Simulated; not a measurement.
# Hg3PbIn2Ge4, HSE06: a self-consistent calculation at fixed positions

Program: an electronic-structure code (development build), plane waves with its own PAW datasets. The cell is a crystal's, with a point defect. It was generated, and needn't be a real material.

## Input

Lengths are in Å, energies in eV and positions fractional. Keys for the starting density, mixing and convergence are left out.

```yaml
crystal:
  lattice:
    - [7.352808, -0.003899, -0.003607]
    - [-0.003899, 7.348374, 0.003536]
    - [-0.002061, 0.002021, 4.194158]
  atoms:
    - { symbol: Hg, position: [0.171925, 0.688302, 0.493684] }
    - { symbol: Pb, position: [0.336195, 0.165646, 0.497236] }
    - { symbol: Hg, position: [0.819425, 0.321995, 0.478418] }
    - { symbol: Hg, position: [0.677517, 0.812101, 0.504704] }
    - { symbol: In, position: [0.000176, 0.00428, 0.993462] }
    - { symbol: In, position: [0.501089, 0.502014, 0.005722] }
    - { symbol: Ge, position: [0.385331, 0.88523, 0.999526] }
    - { symbol: Ge, position: [0.124361, 0.37677, 0.995819] }
    - { symbol: Ge, position: [0.626835, 0.121149, 0.016926] }
    - { symbol: Ge, position: [0.882619, 0.61359, 0.009562] }
kpoints:
  mp_grid: { grid: [1, 1, 3], shift: [0, 0, 0] }
magnetization:
  spin_polarized: false
scf:
  occupations: { method: fermi_dirac, width: 0.0458 }
hamiltonian:
  pseudopotentials: { kind: paw }
  xc: hse06
basis:
  ecutwfc: 420
```

## Result

The hybrid ran on the mesh above. Its free energy and density were then corrected to a 3×3×4 mesh, by adding the change that a PBE run showed between the two meshes.

- Free energy: -81744.3626 eV per cell, -8174.4363 eV per atom (its zero depends on the PAW datasets)
- Valence electrons: 156
- k-points at the start of the run: 2
- Spin: not polarised

Electrons near each atom are the smooth valence density's integral over a sphere (radii in Å: Hg 1.40, Pb 1.40, In 1.40, Ge 1.40). The spheres may overlap, only waves up to 11 Å⁻¹ are summed, and the values aren't ionic charges.

| Atom | Electrons |
|---|---|
| Hg 1 | 18.58 |
| Pb 2 | 12.03 |
| Hg 3 | 18.57 |
| Hg 4 | 18.59 |
| In 5 | 11.33 |
| In 6 | 11.31 |
| Ge 7 | 12.88 |
| Ge 8 | 12.83 |
| Ge 9 | 12.86 |
| Ge 10 | 12.81 |

Long-wave Fourier components of the smooth valence density, as its integral over the cell times exp(-iG·r), in electrons:

| h k l | d, Å | Re | Im |
|---|---|---|---|
| 1 0 0 | 7.353 | 1.96 | 6.70 |
| 0 1 0 | 7.348 | -1.68 | 5.66 |
| 1 -1 0 | 5.200 | -22.0 | 1.82 |
| 1 1 0 | 5.195 | -11.3 | -1.69 |
| 0 0 1 | 4.194 | 7.84 | -3.90 |
| 2 0 0 | 3.676 | -10.6 | -4.72 |
| 0 2 0 | 3.674 | -12.7 | 2.95 |
| 1 0 -1 | 3.645 | -4.07 | -5.28 |
| 0 1 1 | 3.644 | -0.19 | -5.72 |
| 1 0 1 | 3.642 | 0.33 | -5.34 |
| 0 1 -1 | 3.641 | 3.63 | -8.34 |
| 2 -1 0 | 3.289 | -6.79 | 1.28 |
| 1 -2 0 | 3.288 | 2.86 | -2.46 |
| 2 1 0 | 3.287 | 9.95 | -2.69 |

This state isn't known to be the ground state.
